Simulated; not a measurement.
# PbRuF6, r2SCAN with spin-orbit coupling: a self-consistent calculation at fixed positions

Program: an electronic-structure code (development build), plane waves with its own PAW datasets. The cell is a known structure type with other elements put in, at an estimated volume. It was generated, and needn't be a real material.

## Input

Lengths are in Å, energies in eV and positions fractional. Keys for the starting density, mixing and convergence are left out.

```yaml
crystal:
  lattice:
    - [2.595525, 4.495578, 0.0]
    - [-2.595525, 4.495578, 0.0]
    - [0.0, -2.997049, 4.649695]
  atoms:
    - { symbol: Pb, position: [0.5, 0.5, 0.5] }
    - { symbol: Ru, position: [0.0, 0.0, 0.0], spin: 2, spin_axis: [0.5, 0.86603, 0.0] }
    - { symbol: F, position: [0.239, 0.619, 0.76] }
    - { symbol: F, position: [0.902, 0.239, 0.76] }
    - { symbol: F, position: [0.619, 0.902, 0.76] }
    - { symbol: F, position: [0.761, 0.381, 0.24] }
    - { symbol: F, position: [0.098, 0.761, 0.24] }
    - { symbol: F, position: [0.381, 0.098, 0.24] }
kpoints:
  mp_grid: { grid: [4, 4, 4], shift: [0.0, 0.0, 0.0] }
magnetization:
  noncollinear: true
  spin_orbit: true
scf:
  occupations: { method: cold, width: 0.0712 }
hamiltonian:
  pseudopotentials: { kind: paw_fr }
  xc: r2scan
basis:
  ecutwfc: 500
```

## Result

- Free energy: -22627.4716 eV per cell, -2828.4340 eV per atom (its zero depends on the PAW datasets)
- Energy extrapolated to zero smearing: -22627.4746 eV per cell
- Valence electrons: 72
- k-points at the start of the run: 36
- Spin: spinor wavefunctions
- Total spin moment of the cell: about (0.9, 1.6, 0.0) μB

Electrons near each atom are the smooth valence density's integral over a sphere (radii in Å: Pb 1.40, Ru 1.40, F 0.96). The spheres may overlap, only waves up to 11 Å⁻¹ are summed, and the values aren't ionic charges. The spin moments are the program's own, under a smooth weight round each atom that overlaps its neighbours', so an atom can show some of a neighbour's spin and they needn't add up to the total.

| Atom | Electrons | Spin moment (x, y, z), μB |
|---|---|---|
| Pb 1 | 12.26 | 0.06, 0.13, 0.00 |
| Ru 2 | 15.57 | 0.53, 0.87, 0.00 |
| F 3 | 6.78 | 0.08, 0.13, 0.00 |
| F 4 | 6.78 | 0.07, 0.13, 0.00 |
| F 5 | 6.78 | 0.07, 0.13, 0.00 |
| F 6 | 6.78 | 0.08, 0.13, 0.00 |
| F 7 | 6.78 | 0.07, 0.13, 0.00 |
| F 8 | 6.78 | 0.07, 0.13, 0.00 |

Long-wave Fourier components of the smooth valence density, as its integral over the cell times exp(-iG·r), in electrons:

| h k l | d, Å | Re | Im |
|---|---|---|---|
| 0 0 1 | 4.650 | 4.64 | 0.00 |
| 0 1 0 | 4.279 | 4.08 | 0.00 |
| 1 0 0 | 4.279 | 4.08 | 0.00 |
| 1 1 -1 | 4.279 | 4.08 | 0.00 |
| 1 1 0 | 3.779 | 23.3 | 0.00 |
| 0 1 -1 | 3.779 | 23.3 | 0.00 |
| 1 0 -1 | 3.779 | 23.3 | 0.00 |
| 0 1 1 | 2.755 | 13.0 | 0.00 |
| 1 0 1 | 2.755 | 13.0 | 0.00 |
| 1 1 -2 | 2.755 | 13.0 | 0.00 |
| 1 -1 0 | 2.595 | 0.04 | 0.00 |
| 1 2 -1 | 2.595 | 0.04 | 0.00 |
| 2 1 -1 | 2.595 | 0.04 | 0.00 |
| 1 1 1 | 2.370 | 0.68 | 0.00 |

This state isn't known to be the ground state.
